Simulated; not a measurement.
# As, r2SCAN: a self-consistent calculation at fixed positions

Program: an electronic-structure code (development build), plane waves with its own PAW datasets. The cell is a known structure type with other elements put in, then strained and with its atoms displaced. It was generated, and needn't be a real material.

## Input

Lengths are in Å, energies in eV and positions fractional. Keys for the starting density, mixing and convergence are left out.

```yaml
crystal:
  lattice:
    - [-1.933381, 1.910964, 1.537007]
    - [1.92582, -1.910038, 1.526697]
    - [1.907678, 1.884334, -1.535881]
  atoms:
    - { symbol: As, position: [0.941313, 0.05339, 0.195443] }
kpoints:
  mp_grid: { grid: [7, 7, 7], shift: [0.0, 0.5, 0.0] }
magnetization:
  spin_polarized: false
scf:
  occupations: { method: gaussian, width: 0.1088 }
  lower_state_search: "off"
hamiltonian:
  pseudopotentials: { kind: paw }
  xc: r2scan
basis:
  ecutwfc: 500
```

## Result

- Free energy: -4863.8332 eV per cell, -4863.8332 eV per atom (its zero depends on the PAW datasets)
- Energy extrapolated to zero smearing: -4863.8315 eV per cell
- Valence electrons: 15
- k-points at the start of the run: 172
- Spin: not polarised

Electrons near each atom are the smooth valence density's integral over a sphere (radii in Å: As 1.40). The spheres may overlap, only waves up to 11 Å⁻¹ are summed, and the values aren't ionic charges.

| Atom | Electrons |
|---|---|
| As 1 | 13.65 |

Long-wave Fourier components of the smooth valence density, as its integral over the cell times exp(-iG·r), in electrons:

| h k l | d, Å | Re | Im |
|---|---|---|---|
| 1 -1 0 | 2.715 | 7.08 | 6.01 |
| 0 0 1 | 2.679 | 3.09 | -8.66 |
| 1 0 -1 | 2.399 | -0.22 | 8.42 |
| 0 1 0 | 2.388 | 7.93 | -2.76 |
| 1 0 0 | 2.385 | 7.81 | 3.02 |
| 0 1 -1 | 2.383 | 5.25 | 6.52 |
| 1 -1 -1 | 1.917 | -2.41 | 6.37 |
| 1 -1 1 | 1.897 | 5.82 | -3.36 |
| 1 1 -1 | 1.532 | 1.61 | 5.03 |
| 2 -1 -1 | 1.503 | -3.43 | 3.83 |
| 1 -2 0 | 1.497 | 2.59 | 4.41 |
| 2 -1 0 | 1.495 | 2.43 | 4.48 |
| 1 -2 1 | 1.491 | 5.00 | -0.95 |
| 1 0 -2 | 1.490 | -4.83 | 1.58 |

This state isn't known to be the ground state.
